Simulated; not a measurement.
# NiF3Tl, r2SCAN: a self-consistent calculation at fixed positions

Program: an electronic-structure code (development build), plane waves with its own PAW datasets. The cell is a known structure type with other elements put in, at an estimated volume. It was generated, and needn't be a real material.

## Input

Lengths are in Å, energies in eV and positions fractional. Keys for the starting density, mixing and convergence are left out.

```yaml
crystal:
  lattice:
    - [4.01414381, 0.0, 0.0]
    - [0.0, 4.01414381, 0.0]
    - [0.0, 0.0, 4.01414381]
  atoms:
    - { symbol: Ni, position: [0.0, 0.0, 0.0], spin: 2.0 }
    - { symbol: F, position: [0.5, 0.0, 0.0] }
    - { symbol: F, position: [0.0, 0.5, 0.0] }
    - { symbol: F, position: [0.0, 0.0, 0.5] }
    - { symbol: Tl, position: [0.5, 0.5, 0.5] }
kpoints:
  mp_grid: { grid: [5, 5, 5], shift: [0.0, 0.0, 0.0] }
magnetization:
  spin_polarized: true
scf:
  occupations: { method: fermi_dirac, width: 0.0164 }
hamiltonian:
  pseudopotentials: { kind: paw }
  xc: r2scan
basis:
  ecutwfc: 500
```

## Result

- Free energy: -19734.9904 eV per cell, -3946.9981 eV per atom (its zero depends on the PAW datasets)
- Energy extrapolated to zero smearing: -19734.9904 eV per cell
- Valence electrons: 52
- k-points at the start of the run: 10
- Spin: collinear
- Total spin moment of the cell: about 2.0 μB

Electrons near each atom are the smooth valence density's integral over a sphere (radii in Å: Ni 1.38, F 0.96, Tl 1.40). The spheres may overlap, only waves up to 11 Å⁻¹ are summed, and the values aren't ionic charges. The spin moments are the program's own, from other spheres that don't overlap.

| Atom | Electrons | Spin moment, μB |
|---|---|---|
| Ni 1 | 17.55 | 1.74 |
| F 2 | 6.76 | 0.07 |
| F 3 | 6.76 | 0.07 |
| F 4 | 6.76 | 0.07 |
| Tl 5 | 11.12 | 0.00 |

Long-wave Fourier components of the smooth valence density, as its integral over the cell times exp(-iG·r), in electrons:

| h k l | d, Å | Re | Im |
|---|---|---|---|
| 0 0 1 | 4.014 | 12.2 | 0.00 |
| 0 1 0 | 4.014 | 12.2 | 0.00 |
| 1 0 0 | 4.014 | 12.2 | 0.00 |
| 0 1 1 | 2.838 | 14.3 | 0.00 |
| 0 1 -1 | 2.838 | 14.3 | 0.00 |
| 1 0 1 | 2.838 | 14.3 | 0.00 |
| 1 0 -1 | 2.838 | 14.3 | 0.00 |
| 1 1 0 | 2.838 | 14.3 | 0.00 |
| 1 -1 0 | 2.838 | 14.3 | 0.00 |
| 1 1 1 | 2.318 | -7.19 | 0.00 |
| 1 1 -1 | 2.318 | -7.19 | 0.00 |
| 1 -1 1 | 2.318 | -7.19 | 0.00 |
| 1 -1 -1 | 2.318 | -7.19 | 0.00 |
| 0 0 2 | 2.007 | 26.5 | 0.00 |

This state isn't known to be the ground state.
